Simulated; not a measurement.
# O8Nb2Cu2, PBE +U: a self-consistent calculation at fixed positions

Program: an electronic-structure code (development build), plane waves with its own PAW datasets. The cell is a known structure type with other elements put in, at an estimated volume. It was generated, and needn't be a real material.

## Input

Lengths are in Å, energies in eV and positions fractional. Keys for the starting density, mixing and convergence are left out.

```yaml
crystal:
  lattice:
    - [0.0, 3.68028502, 0.0]
    - [6.1433517, -1.84014251, 0.0]
    - [1.97312221, 0.0, -6.10890809]
  atoms:
    - { symbol: O, position: [0.11344, 0.27468, 0.4853] }
    - { symbol: O, position: [0.83876, 0.72532, 0.5147] }
    - { symbol: O, position: [0.25313, 0.51886, 0.8539] }
    - { symbol: O, position: [0.73427, 0.48114, 0.1461] }
    - { symbol: Nb, position: [0.10317, 0.20634, 0.76946] }
    - { symbol: Nb, position: [0.89683, 0.79366, 0.23054] }
    - { symbol: O, position: [0.37116, 0.72492, 0.201] }
    - { symbol: O, position: [0.64624, 0.27508, 0.799] }
    - { symbol: O, position: [0.08013, 0.10966, 0.1391] }
    - { symbol: O, position: [0.97047, 0.89034, 0.8609] }
    - { symbol: Cu, position: [0.20479, 0.39422, 0.18645] }
    - { symbol: Cu, position: [0.81057, 0.60578, 0.81355] }
kpoints:
  mp_grid: { grid: [5, 3, 3], shift: [0.5, 0.5, 0.0] }
magnetization:
  spin_polarized: true
scf:
  occupations: { method: fermi_dirac }
hamiltonian:
  pseudopotentials: { kind: paw }
  xc: pbe
  hubbard:
    projectors: all-electron-ortho-atomic
    sites:
      - { species: Cu, l: d, u_eff: 1.79 }
      - { species: Nb, l: d, u_eff: 0.92 }
basis:
  ecutwfc: 420
```

## Result

- Free energy: -26890.1700 eV per cell, -2240.8475 eV per atom (its zero depends on the PAW datasets)
- Energy extrapolated to zero smearing: -26890.1176 eV per cell
- Valence electrons: 112
- k-points at the start of the run: 23
- Spin: collinear
- Total spin moment of the cell: about 0.0 μB

Electrons near each atom are the smooth valence density's integral over a sphere (radii in Å: O 0.95, Nb 1.40, Cu 1.40). The spheres may overlap, only waves up to 11 Å⁻¹ are summed, and the values aren't ionic charges. The spin moments are the program's own, from other spheres that don't overlap.

| Atom | Electrons | Spin moment, μB |
|---|---|---|
| O 1 | 5.82 | -0.07 |
| O 2 | 5.82 | 0.07 |
| O 3 | 5.69 | 0.03 |
| O 4 | 5.69 | -0.03 |
| Nb 5 | 12.71 | 0.00 |
| Nb 6 | 12.71 | 0.00 |
| O 7 | 5.86 | -0.09 |
| O 8 | 5.86 | 0.09 |
| O 9 | 5.80 | -0.12 |
| O 10 | 5.80 | 0.12 |
| Cu 11 | 19.73 | -0.72 |
| Cu 12 | 19.73 | 0.72 |

Long-wave Fourier components of the smooth valence density, as its integral over the cell times exp(-iG·r), in electrons:

| h k l | d, Å | Re | Im |
|---|---|---|---|
| 0 0 1 | 6.109 | 22.4 | 0.00 |
| 0 1 0 | 5.846 | -27.5 | 0.00 |
| 0 1 1 | 5.074 | -7.22 | 0.00 |
| 0 1 -1 | 3.694 | -9.30 | 0.00 |
| 1 0 0 | 3.510 | 30.6 | -0.66 |
| 1 -1 0 | 3.510 | 30.6 | -0.66 |
| 1 0 1 | 3.173 | -17.0 | 0.30 |
| 1 -1 -1 | 3.173 | -17.0 | 0.30 |
| 0 1 2 | 3.131 | 3.67 | 0.00 |
| 0 0 2 | 3.054 | -35.6 | 0.00 |
| 0 2 1 | 3.023 | 38.8 | 0.00 |
| 1 0 -1 | 2.929 | 21.6 | -3.90 |
| 1 -1 1 | 2.929 | 21.6 | -3.90 |
| 0 2 0 | 2.923 | -10.9 | 0.00 |

This state isn't known to be the ground state.
